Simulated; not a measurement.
# Hg3Yb3, a composed functional: a self-consistent calculation at fixed positions

Program: an electronic-structure code (development build), plane waves with its own PAW datasets. The cell is a slab in vacuum. It was generated, and needn't be a real material.

## Input

Lengths are in Å, energies in eV and positions fractional. Keys for the starting density, mixing and convergence are left out.

```yaml
crystal:
  lattice:
    - [3.747307, 0.0, 0.0]
    - [-0.051843, 3.746827, 0.0]
    - [0.0, 0.0, 26.34357238]
  atoms:
    - { symbol: Hg, position: [0.001155, 0.992741, 0.32265935] }
    - { symbol: Hg, position: [0.031443, 0.976848, 0.46704533] }
    - { symbol: Hg, position: [0.9681, 0.981083, 0.60636371] }
    - { symbol: Yb, position: [0.495308, 0.495193, 0.39319971] }
    - { symbol: Yb, position: [0.512821, 0.477725, 0.5326394] }
    - { symbol: Yb, position: [0.517659, 0.494743, 0.67734065] }
kpoints:
  mp_grid: { grid: [5, 5, 1], shift: [0.5, 0.5, 0.0] }
magnetization:
  spin_polarized: false
scf:
  occupations: { method: fermi_dirac }
  lower_state_search: "off"
hamiltonian:
  pseudopotentials: { kind: paw }
  xc: { exchange: pbe, correlation: lyp }
efield:
  axis: 3
  dipole_correction: true
basis:
  ecutwfc: 420
```

## Result

- Free energy: -82751.7870 eV per cell, -13791.9645 eV per atom (its zero depends on the PAW datasets)
- Energy extrapolated to zero smearing: -82751.6533 eV per cell
- Valence electrons: 132
- k-points at the start of the run: 13
- Spin: not polarised

Electrons near each atom are the smooth valence density's integral over a sphere (radii in Å: Hg 1.40, Yb 1.40). The spheres may overlap, only waves up to 11 Å⁻¹ are summed, and the values aren't ionic charges.

| Atom | Electrons |
|---|---|
| Hg 1 | 18.54 |
| Hg 2 | 18.70 |
| Hg 3 | 18.67 |
| Yb 4 | 22.03 |
| Yb 5 | 22.05 |
| Yb 6 | 22.01 |

Long-wave Fourier components of the smooth valence density, as the integral over the cell of the density times exp(-iG·r), in electrons:

| h k l | d, Å | Re | Im |
|---|---|---|---|
| 0 0 1 | 26.344 | -96.3 | 1.82 |
| 0 0 2 | 13.172 | 22.9 | -0.79 |
| 0 0 3 | 8.781 | 24.4 | -1.97 |
| 0 0 4 | 6.586 | -18.6 | 2.50 |
| 0 0 5 | 5.269 | -11.0 | 1.51 |
| 0 0 6 | 4.391 | 21.7 | -7.84 |
| 0 0 7 | 3.763 | -5.38 | 11.3 |
| 1 0 0 | 3.747 | -11.6 | 2.91 |
| 0 1 0 | 3.747 | -11.3 | 0.81 |
| 1 0 1 | 3.710 | 3.68 | -17.0 |
| 1 0 -1 | 3.710 | 13.6 | 14.3 |
| 0 1 1 | 3.709 | 8.96 | -16.2 |
| 0 1 -1 | 3.709 | 7.61 | 15.1 |
| 1 0 2 | 3.604 | 4.37 | 5.23 |

This state isn't known to be the ground state.
